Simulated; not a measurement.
# Nb2Nd2O8, a composed functional: a self-consistent calculation at fixed positions

Program: an electronic-structure code (development build), plane waves with its own PAW datasets. The cell is strained, with displaced atoms. It was generated, and needn't be a real material.

## Input

Lengths are in Å, energies in eV and positions fractional. Keys for the starting density, mixing and convergence are left out.

```yaml
crystal:
  lattice:
    - [0.10391, 5.38051, -0.138929]
    - [5.611649, 0.10391, 0.090765]
    - [2.760241, 2.891505, -5.838133]
  atoms:
    - { symbol: Nb, position: [0.375045, 0.130648, 0.745465] }
    - { symbol: Nb, position: [0.61474, 0.872422, 0.25451] }
    - { symbol: Nd, position: [0.885592, 0.621914, 0.753196] }
    - { symbol: Nd, position: [0.12428, 0.383266, 0.249054] }
    - { symbol: O, position: [0.196719, 0.376263, 0.579581] }
    - { symbol: O, position: [0.870927, 0.217839, 0.07182] }
    - { symbol: O, position: [0.717027, 0.04782, 0.570087] }
    - { symbol: O, position: [0.549265, 0.723925, 0.070887] }
    - { symbol: O, position: [0.792539, 0.616008, 0.431376] }
    - { symbol: O, position: [0.129846, 0.789053, 0.930874] }
    - { symbol: O, position: [0.285502, 0.95951, 0.427575] }
    - { symbol: O, position: [0.444989, 0.275361, 0.932452] }
kpoints:
  mp_grid: { grid: [4, 4, 3], shift: [0.5, 0.0, 0.5] }
magnetization:
  spin_polarized: false
scf:
  occupations: { method: methfessel_paxton, width: 0.0356 }
  lower_state_search: "off"
hamiltonian:
  pseudopotentials: { kind: paw }
  xc:
    exchange: { pbe: { weight: 1.0, kappa: 0.518, mu: 0.2742 } }
    correlation: pbesol
basis:
  ecutwfc: 420
```

## Result

- Free energy: -28514.8818 eV per cell, -2376.2402 eV per atom (its zero depends on the PAW datasets)
- Energy extrapolated to zero smearing: -28514.8820 eV per cell
- Valence electrons: 102
- k-points at the start of the run: 24
- Spin: not polarised

Electrons near each atom are the smooth valence density's integral over a sphere (radii in Å: Nb 1.40, Nd 1.40, O 0.95). The spheres may overlap, only waves up to 11 Å⁻¹ are summed, and the values aren't ionic charges.

| Atom | Electrons |
|---|---|
| Nb 1 | 11.80 |
| Nb 2 | 11.78 |
| Nd 3 | 11.41 |
| Nd 4 | 11.41 |
| O 5 | 5.69 |
| O 6 | 5.63 |
| O 7 | 5.71 |
| O 8 | 5.68 |
| O 9 | 5.65 |
| O 10 | 5.66 |
| O 11 | 5.74 |
| O 12 | 5.66 |

Long-wave Fourier components of the smooth valence density, as its integral over the cell times exp(-iG·r), in electrons:

| h k l | d, Å | Re | Im |
|---|---|---|---|
| 0 0 1 | 5.806 | -0.07 | 0.08 |
| 0 1 0 | 5.118 | 1.74 | -0.40 |
| 0 1 1 | 4.982 | 2.65 | 0.26 |
| 1 0 1 | 4.976 | 1.63 | 0.74 |
| 1 0 0 | 4.781 | -1.29 | -0.93 |
| 1 1 1 | 3.957 | -0.05 | 0.00 |
| 1 -1 0 | 3.805 | -2.56 | -0.05 |
| 1 1 2 | 3.292 | 28.8 | -0.73 |
| 1 -1 1 | 3.275 | 27.9 | 0.50 |
| 1 1 0 | 3.248 | -29.6 | -0.36 |
| 0 1 -1 | 3.238 | -6.56 | 0.33 |
| 1 0 2 | 3.221 | 5.51 | 0.87 |
| 0 1 2 | 3.135 | -5.48 | 0.28 |
| 1 -1 -1 | 3.098 | -27.0 | -0.61 |

This state isn't known to be the ground state.
